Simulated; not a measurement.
# HBr6Rb2, r2SCAN: a self-consistent calculation at fixed positions

Program: an electronic-structure code (development build), plane waves with its own PAW datasets. The cell is a known structure type with other elements put in, at an estimated volume. It was generated, and needn't be a real material.

## Input

Lengths are in Å, energies in eV and positions fractional. Keys for the starting density, mixing and convergence are left out.

```yaml
crystal:
  lattice:
    - [0.0, 5.337591, 5.337591]
    - [5.337591, 0.0, 5.337591]
    - [5.337591, 5.337591, 0.0]
  atoms:
    - { symbol: H, position: [0.0, 0.0, 0.0] }
    - { symbol: Br, position: [0.76322, 0.23678, 0.23678] }
    - { symbol: Br, position: [0.23678, 0.76322, 0.23678] }
    - { symbol: Br, position: [0.23678, 0.76322, 0.76322] }
    - { symbol: Br, position: [0.76322, 0.23678, 0.76322] }
    - { symbol: Br, position: [0.23678, 0.23678, 0.76322] }
    - { symbol: Br, position: [0.76322, 0.76322, 0.23678] }
    - { symbol: Rb, position: [0.25, 0.25, 0.25] }
    - { symbol: Rb, position: [0.75, 0.75, 0.75] }
kpoints:
  mp_grid: { grid: [3, 3, 3], shift: [0.0, 0.0, 0.0] }
magnetization:
  spin_polarized: false
scf:
  occupations: { method: fermi_dirac }
  lower_state_search: "off"
hamiltonian:
  pseudopotentials: { kind: paw }
  xc: r2scan
basis:
  ecutwfc: 500
```

## Result

- Free energy: -23333.1641 eV per cell, -2592.5738 eV per atom (its zero depends on the PAW datasets)
- Energy extrapolated to zero smearing: -23332.9172 eV per cell
- Valence electrons: 61
- k-points at the start of the run: 4
- Spin: not polarised

Electrons near each atom are the smooth valence density's integral over a sphere (radii in Å: H 0.66, Br 1.40, Rb 1.40). The spheres may overlap, only waves up to 11 Å⁻¹ are summed, and the values aren't ionic charges.

| Atom | Electrons |
|---|---|
| H 1 | 0.33 |
| Br 2 | 5.88 |
| Br 3 | 5.88 |
| Br 4 | 5.88 |
| Br 5 | 5.88 |
| Br 6 | 5.88 |
| Br 7 | 5.88 |
| Rb 8 | 7.43 |
| Rb 9 | 7.43 |

Long-wave Fourier components of the smooth valence density, as its integral over the cell times exp(-iG·r), in electrons:

| h k l | d, Å | Re | Im |
|---|---|---|---|
| 0 0 1 | 6.163 | 3.61 | 0.00 |
| 0 1 0 | 6.163 | 3.61 | 0.00 |
| 1 0 0 | 6.163 | 3.61 | 0.00 |
| 1 1 1 | 6.163 | 3.61 | 0.00 |
| 0 1 1 | 5.338 | -1.80 | 0.00 |
| 1 0 1 | 5.338 | -1.80 | 0.00 |
| 1 1 0 | 5.338 | -1.80 | 0.00 |
| 1 2 1 | 3.774 | 3.36 | 0.00 |
| 2 1 1 | 3.774 | 3.36 | 0.00 |
| 0 1 -1 | 3.774 | 3.36 | 0.00 |
| 1 0 -1 | 3.774 | 3.36 | 0.00 |
| 1 1 2 | 3.774 | 3.36 | 0.00 |
| 1 -1 0 | 3.774 | 3.36 | 0.00 |
| 0 1 2 | 3.219 | -0.04 | 0.00 |

This state isn't known to be the ground state.
